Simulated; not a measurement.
# Cd2Sr2NiF6Pt, PBE +U: a self-consistent calculation at fixed positions

Program: an electronic-structure code (development build), plane waves with its own PAW datasets. The cell is a stack of two films. It was generated, and needn't be a real material.

## Input

Lengths are in Å, energies in eV and positions fractional. Keys for the starting density, mixing and convergence are left out.

```yaml
crystal:
  lattice:
    - [4.757168, -0.03389, 0.032378]
    - [-0.032299, 4.469201, 0.033259]
    - [0.07971, 0.085908, 11.945099]
  atoms:
    - { symbol: Cd, position: [0.741767, 0.83614, 0.208447] }
    - { symbol: Cd, position: [0.744765, 0.830206, 0.485066] }
    - { symbol: Sr, position: [0.246552, 0.328113, 0.07065] }
    - { symbol: Sr, position: [0.223159, 0.328362, 0.341029] }
    - { symbol: Ni, position: [0.167534, 0.769045, 0.718312] }
    - { symbol: F, position: [0.367991, 0.431581, 0.667592] }
    - { symbol: F, position: [0.621881, 0.391195, 0.896835] }
    - { symbol: F, position: [0.487265, 0.94195, 0.762862] }
    - { symbol: F, position: [0.971749, 0.062104, 0.762524] }
    - { symbol: F, position: [0.146109, 0.626688, 0.913001] }
    - { symbol: F, position: [0.87723, 0.559456, 0.66831] }
    - { symbol: Pt, position: [0.676596, 0.251346, 0.714198] }
kpoints:
  mp_grid: { grid: [4, 4, 2], shift: [0.5, 0.5, 0.5] }
magnetization:
  spin_polarized: true
scf:
  occupations: { method: gaussian, width: 0.0556 }
hamiltonian:
  pseudopotentials: { kind: paw }
  xc: pbe
  hubbard:
    projectors: all-electron-ortho-atomic
    sites: [{ species: Ni, l: d, u_eff: 5.29 }]
basis:
  ecutwfc: 420
```

## Result

- Free energy: -46801.7302 eV per cell, -3900.1442 eV per atom (its zero depends on the PAW datasets)
- Energy extrapolated to zero smearing: -46801.7302 eV per cell
- Valence electrons: 138
- k-points at the start of the run: 16
- Spin: collinear
- Total spin moment of the cell: about -2.0 μB

Electrons near each atom are the smooth valence density's integral over a sphere (radii in Å: Cd 1.40, Sr 1.40, Ni 1.38, F 0.96, Pt 1.40). The spheres may overlap, only waves up to 11 Å⁻¹ are summed, and the values aren't ionic charges. The spin moments are the program's own, from other spheres that don't overlap.

| Atom | Electrons | Spin moment, μB |
|---|---|---|
| Cd 1 | 18.68 | 0.00 |
| Cd 2 | 18.60 | 0.00 |
| Sr 3 | 7.98 | 0.00 |
| Sr 4 | 7.97 | 0.00 |
| Ni 5 | 18.84 | -1.54 |
| F 6 | 6.91 | -0.03 |
| F 7 | 6.62 | -0.01 |
| F 8 | 6.99 | -0.04 |
| F 9 | 7.01 | -0.04 |
| F 10 | 6.64 | -0.04 |
| F 11 | 7.00 | -0.03 |
| Pt 12 | 19.07 | -0.04 |

Eigenvalues of the Hubbard occupation matrices (spin up; spin down):

- Ni 5 3d: 0.10 0.19 0.99 0.99 1.00; 0.98 0.99 1.00 1.00 1.00

Long-wave Fourier components of the smooth valence density, as its integral over the cell times exp(-iG·r), in electrons:

| h k l | d, Å | Re | Im |
|---|---|---|---|
| 0 0 1 | 11.943 | -12.4 | 35.3 |
| 0 0 2 | 5.972 | -40.3 | -14.2 |
| 1 0 0 | 4.756 | 0.66 | 19.1 |
| 0 1 0 | 4.468 | 2.59 | 18.3 |
| 1 0 1 | 4.440 | 8.97 | -14.7 |
| 1 0 -1 | 4.398 | -10.5 | -16.0 |
| 0 1 1 | 4.206 | -1.70 | -18.4 |
| 0 1 -1 | 4.165 | -14.8 | -4.48 |
| 0 0 3 | 3.981 | 4.43 | -22.1 |
| 1 0 2 | 3.745 | 4.02 | 0.11 |
| 1 0 -2 | 3.696 | -6.61 | 1.02 |
| 0 1 2 | 3.603 | -6.10 | -0.91 |
| 0 1 -2 | 3.553 | -14.2 | 0.45 |
| 1 -1 0 | 3.281 | 8.01 | 3.99 |

This state isn't known to be the ground state.
